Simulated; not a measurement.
# Tl2F2In2Sb2, a composed functional: a self-consistent calculation at fixed positions

Program: an electronic-structure code (development build), plane waves with its own PAW datasets. The cell is disordered. It was generated, and needn't be a real material.

## Input

Lengths are in Å, energies in eV and positions fractional. Keys for the starting density, mixing and convergence are left out.

```yaml
crystal:
  lattice:
    - [5.803877, 1.298759, 0.041854]
    - [-0.735622, 5.310339, 0.477499]
    - [-0.466139, 0.717523, 7.136822]
  atoms:
    - { symbol: Tl, position: [0.858091, 0.834964, 0.963352] }
    - { symbol: Tl, position: [0.627463, 0.570839, 0.363327] }
    - { symbol: F, position: [0.312675, 0.82008, 0.93782] }
    - { symbol: F, position: [0.150252, 0.18903, 0.875005] }
    - { symbol: In, position: [0.153612, 0.341651, 0.239055] }
    - { symbol: In, position: [0.478076, 0.022312, 0.603319] }
    - { symbol: Sb, position: [0.096596, 0.614537, 0.610285] }
    - { symbol: Sb, position: [0.541214, 0.376535, 0.922012] }
kpoints:
  mp_grid: { grid: [3, 4, 3], shift: [0.0, 0.0, 0.0] }
magnetization:
  spin_polarized: false
scf:
  occupations: { method: fermi_dirac }
  lower_state_search: "off"
hamiltonian:
  pseudopotentials: { kind: paw }
  xc: { exchange: { slater: 0.55, rpw86: 0.45 }, correlation: pbe }
basis:
  ecutwfc: 420
```

## Result

- Free energy: -47933.1940 eV per cell, -5991.6492 eV per atom (its zero depends on the PAW datasets)
- Energy extrapolated to zero smearing: -47933.1246 eV per cell
- Valence electrons: 96
- k-points at the start of the run: 19
- Spin: not polarised

Electrons near each atom are the smooth valence density's integral over a sphere (radii in Å: Tl 1.40, F 0.96, In 1.40, Sb 1.40). The spheres may overlap, only waves up to 11 Å⁻¹ are summed, and the values aren't ionic charges.

| Atom | Electrons |
|---|---|
| Tl 1 | 11.16 |
| Tl 2 | 11.19 |
| F 3 | 6.57 |
| F 4 | 6.57 |
| In 5 | 11.26 |
| In 6 | 11.27 |
| Sb 7 | 12.84 |
| Sb 8 | 12.79 |

Long-wave Fourier components of the smooth valence density, as its integral over the cell times exp(-iG·r), in electrons:

| h k l | d, Å | Re | Im |
|---|---|---|---|
| 0 0 1 | 7.040 | 7.79 | 11.6 |
| 1 0 0 | 5.919 | -5.82 | -9.94 |
| 0 1 0 | 5.256 | -12.0 | 2.34 |
| 0 1 1 | 4.682 | 0.55 | 6.43 |
| 1 0 -1 | 4.651 | -3.15 | 4.56 |
| 1 0 1 | 4.419 | 6.46 | -0.76 |
| 1 1 0 | 4.122 | -11.3 | 5.76 |
| 0 1 -1 | 3.860 | 10.2 | -16.6 |
| 1 -1 0 | 3.764 | 5.85 | -7.26 |
| 1 1 1 | 3.759 | 1.54 | 4.59 |
| 1 -1 -1 | 3.591 | 9.08 | 11.5 |
| 0 0 2 | 3.520 | 11.4 | 10.5 |
| 1 1 -1 | 3.384 | 22.9 | -1.28 |
| 0 1 2 | 3.238 | 12.7 | 5.98 |

This state isn't known to be the ground state.
